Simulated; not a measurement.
# B2Al2O4, r2SCAN: a self-consistent calculation at fixed positions

Program: an electronic-structure code (development build), plane waves with its own PAW datasets. The cell is a known structure type with other elements put in, at an estimated volume. It was generated, and needn't be a real material.

## Input

Lengths are in Å, energies in eV and positions fractional. Keys for the starting density, mixing and convergence are left out.

```yaml
crystal:
  lattice:
    - [2.651742, 0.0, 0.0]
    - [-1.325871, 2.29648, 0.0]
    - [0.0, 0.0, 10.603865]
  atoms:
    - { symbol: B, position: [0.3333, 0.6667, 0.25] }
    - { symbol: B, position: [0.6666, 0.3333, 0.75] }
    - { symbol: Al, position: [0.0, 0.0, 0.0] }
    - { symbol: Al, position: [0.0, 0.0, 0.5] }
    - { symbol: O, position: [0.3333, 0.6667, 0.0843] }
    - { symbol: O, position: [0.6666, 0.3333, 0.5843] }
    - { symbol: O, position: [0.3333, 0.6667, 0.4157] }
    - { symbol: O, position: [0.6667, 0.3334, 0.9157] }
kpoints:
  mp_grid: { grid: [8, 8, 2], shift: [0.0, 0.0, 0.0] }
magnetization:
  spin_polarized: false
scf:
  occupations: { method: gaussian, width: 0.0367 }
  lower_state_search: "off"
hamiltonian:
  pseudopotentials: { kind: paw }
  xc: r2scan
basis:
  ecutwfc: 500
```

## Result

- Free energy: -3669.5262 eV per cell, -458.6908 eV per atom (its zero depends on the PAW datasets)
- Energy extrapolated to zero smearing: -3669.5262 eV per cell
- Valence electrons: 36
- k-points at the start of the run: 68
- Spin: not polarised

Electrons near each atom are the smooth valence density's integral over a sphere (radii in Å: B 1.15, Al 1.40, O 0.95). The spheres may overlap, only waves up to 11 Å⁻¹ are summed, and the values aren't ionic charges.

| Atom | Electrons |
|---|---|
| B 1 | 2.36 |
| B 2 | 2.36 |
| Al 3 | 5.94 |
| Al 4 | 5.94 |
| O 5 | 6.05 |
| O 6 | 6.05 |
| O 7 | 6.05 |
| O 8 | 6.05 |

Long-wave Fourier components of the smooth valence density, as its integral over the cell times exp(-iG·r), in electrons:

| h k l | d, Å | Re | Im |
|---|---|---|---|
| 0 0 2 | 5.302 | 9.75 | 0.00 |
| 0 0 4 | 2.651 | -5.97 | 0.00 |
| 0 1 0 | 2.296 | -7.72 | 0.00 |
| 1 0 0 | 2.296 | -7.72 | 0.00 |
| 1 -1 0 | 2.296 | -7.72 | 0.00 |
| 0 1 1 | 2.244 | 7.06 | 0.00 |
| 0 1 -1 | 2.244 | -7.07 | 0.00 |
| 1 0 1 | 2.244 | -7.06 | 0.00 |
| 1 0 -1 | 2.244 | 7.06 | 0.00 |
| 1 -1 1 | 2.244 | 7.06 | 0.00 |
| 1 -1 -1 | 2.244 | -7.06 | 0.00 |
| 0 1 2 | 2.107 | -2.96 | 0.00 |
| 0 1 -2 | 2.107 | -2.96 | 0.00 |
| 1 0 2 | 2.107 | -2.96 | 0.00 |

This state isn't known to be the ground state.
